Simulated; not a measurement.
# Ti3Sn3Gd3, PBE +U: a self-consistent calculation at fixed positions

Program: an electronic-structure code (development build), plane waves with its own PAW datasets. The cell is a known structure type with other elements put in, at an estimated volume. It was generated, and needn't be a real material.

## Input

Lengths are in Å, energies in eV and positions fractional. Keys for the starting density, mixing and convergence are left out.

```yaml
crystal:
  lattice:
    - [7.57077793, 0.0, 0.0]
    - [-3.78538847, 6.55648806, 0.0]
    - [0.0, 0.0, 3.88678816]
  atoms:
    - { symbol: Ti, position: [0.6667, 0.3333, 0.5], spin: 1.0 }
    - { symbol: Ti, position: [0.3333, 0.6667, 0.5], spin: -1.0 }
    - { symbol: Sn, position: [0.25849, 0.0, 0.5] }
    - { symbol: Sn, position: [0.74151, 0.74151, 0.5] }
    - { symbol: Sn, position: [0.0, 0.25849, 0.5] }
    - { symbol: Ti, position: [0.0, 0.0, 0.0], spin: 1.0 }
    - { symbol: Gd, position: [0.59265, 0.0, 0.0], spin: -7.0 }
    - { symbol: Gd, position: [0.40735, 0.40735, 0.0], spin: 7.0 }
    - { symbol: Gd, position: [0.0, 0.59265, 0.0], spin: -7.0 }
kpoints:
  mp_grid: { grid: [3, 3, 5], shift: [0.0, 0.0, 0.0] }
magnetization:
  spin_polarized: true
scf:
  occupations: { method: fermi_dirac, width: 0.0241 }
hamiltonian:
  pseudopotentials: { kind: paw }
  xc: pbe
  hubbard:
    projectors: all-electron-ortho-atomic
    sites:
      - { species: Gd, l: f, u_eff: 3.9 }
      - { species: Ti, l: d, u_eff: 4.37 }
basis:
  ecutwfc: 420
```

## Result

- Free energy: -53558.5980 eV per cell, -5950.9553 eV per atom (its zero depends on the PAW datasets)
- Energy extrapolated to zero smearing: -53558.5949 eV per cell
- Valence electrons: 132
- k-points at the start of the run: 15
- Spin: collinear
- Total spin moment of the cell: about -5.2 μB

Electrons near each atom are the smooth valence density's integral over a sphere (radii in Å: Ti 1.40, Sn 1.40, Gd 1.40). The spheres may overlap, only waves up to 11 Å⁻¹ are summed, and the values aren't ionic charges. The spin moments are the program's own, from other spheres that don't overlap.

| Atom | Electrons | Spin moment, μB |
|---|---|---|
| Ti 1 | 11.00 | 1.90 |
| Ti 2 | 10.95 | -1.75 |
| Sn 3 | 12.54 | -0.02 |
| Sn 4 | 12.55 | 0.00 |
| Sn 5 | 12.55 | -0.01 |
| Ti 6 | 11.06 | 1.52 |
| Gd 7 | 15.88 | -7.15 |
| Gd 8 | 15.88 | 7.19 |
| Gd 9 | 15.88 | -7.12 |

Long-wave Fourier components of the smooth valence density, as its integral over the cell times exp(-iG·r), in electrons:

| h k l | d, Å | Re | Im |
|---|---|---|---|
| 0 1 0 | 6.556 | 0.42 | -0.03 |
| 1 0 0 | 6.556 | 0.41 | 0.01 |
| 1 -1 0 | 6.556 | 0.42 | -0.03 |
| 0 0 1 | 3.887 | -0.75 | 0.00 |
| 1 1 0 | 3.785 | -0.80 | 4.40 |
| 1 -2 0 | 3.785 | -0.80 | 4.44 |
| 2 -1 0 | 3.785 | -0.81 | -4.41 |
| 0 1 1 | 3.343 | 0.23 | 0.01 |
| 0 1 -1 | 3.343 | 0.23 | 0.01 |
| 1 0 1 | 3.343 | 0.24 | -0.05 |
| 1 0 -1 | 3.343 | 0.24 | -0.05 |
| 1 -1 1 | 3.343 | 0.25 | 0.05 |
| 1 -1 -1 | 3.343 | 0.25 | 0.05 |
| 0 2 0 | 3.278 | 11.2 | -0.01 |

This state isn't known to be the ground state.
